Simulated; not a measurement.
# Bi2O2I2, a composed functional: a self-consistent calculation at fixed positions

Program: an electronic-structure code (development build), plane waves with its own PAW datasets. The cell is a known structure type with other elements put in, then strained and with its atoms displaced. It was generated, and needn't be a real material.

## Input

Lengths are in Å, energies in eV and positions fractional. Keys for the starting density, mixing and convergence are left out.

```yaml
crystal:
  lattice:
    - [4.171519, 0.016005, -0.027839]
    - [0.016005, 4.232639, 0.002744]
    - [-0.052724, 0.005196, 8.079417]
  atoms:
    - { symbol: Bi, position: [0.001919, 0.494395, 0.163017] }
    - { symbol: Bi, position: [0.505922, 0.002052, 0.835557] }
    - { symbol: O, position: [0.999853, 0.985275, 0.000698] }
    - { symbol: O, position: [0.512168, 0.49822, 0.995481] }
    - { symbol: I, position: [0.003964, 0.485066, 0.650433] }
    - { symbol: I, position: [0.489505, 0.009564, 0.355415] }
kpoints:
  mp_grid: { grid: [4, 4, 3], shift: [0.0, 0.0, 0.5] }
magnetization:
  spin_polarized: false
scf:
  occupations: { method: fermi_dirac }
  lower_state_search: "off"
hamiltonian:
  pseudopotentials: { kind: paw }
  xc: { exchange: r2scan, correlation: pbesol }
basis:
  ecutwfc: 500
```

## Result

- Free energy: -41067.3924 eV per cell, -6844.5654 eV per atom (its zero depends on the PAW datasets)
- Energy extrapolated to zero smearing: -41067.3924 eV per cell
- Valence electrons: 76
- k-points at the start of the run: 26
- Spin: not polarised

Electrons near each atom are the smooth valence density's integral over a sphere (radii in Å: Bi 1.40, O 0.95, I 1.40). The spheres may overlap, only waves up to 11 Å⁻¹ are summed, and the values aren't ionic charges.

| Atom | Electrons |
|---|---|
| Bi 1 | 12.42 |
| Bi 2 | 12.43 |
| O 3 | 5.58 |
| O 4 | 5.58 |
| I 5 | 15.15 |
| I 6 | 15.14 |

Long-wave Fourier components of the smooth valence density, as its integral over the cell times exp(-iG·r), in electrons:

| h k l | d, Å | Re | Im |
|---|---|---|---|
| 0 0 1 | 8.079 | 6.61 | 0.55 |
| 0 1 0 | 4.232 | 0.02 | -2.04 |
| 1 0 0 | 4.171 | 0.05 | -0.50 |
| 0 0 2 | 4.039 | -6.00 | 0.43 |
| 0 1 1 | 3.751 | -0.30 | -1.75 |
| 0 1 -1 | 3.747 | -0.62 | 4.31 |
| 1 0 -1 | 3.726 | 1.22 | -1.56 |
| 1 0 1 | 3.687 | -0.36 | 3.89 |
| 1 1 0 | 2.982 | -26.6 | -0.42 |
| 1 -1 0 | 2.960 | -26.3 | -0.32 |
| 0 1 2 | 2.924 | 0.09 | 33.0 |
| 1 0 -2 | 2.921 | -0.61 | 33.1 |
| 0 1 -2 | 2.920 | 1.01 | -31.0 |
| 1 0 2 | 2.883 | -0.50 | -31.7 |

This state isn't known to be the ground state.
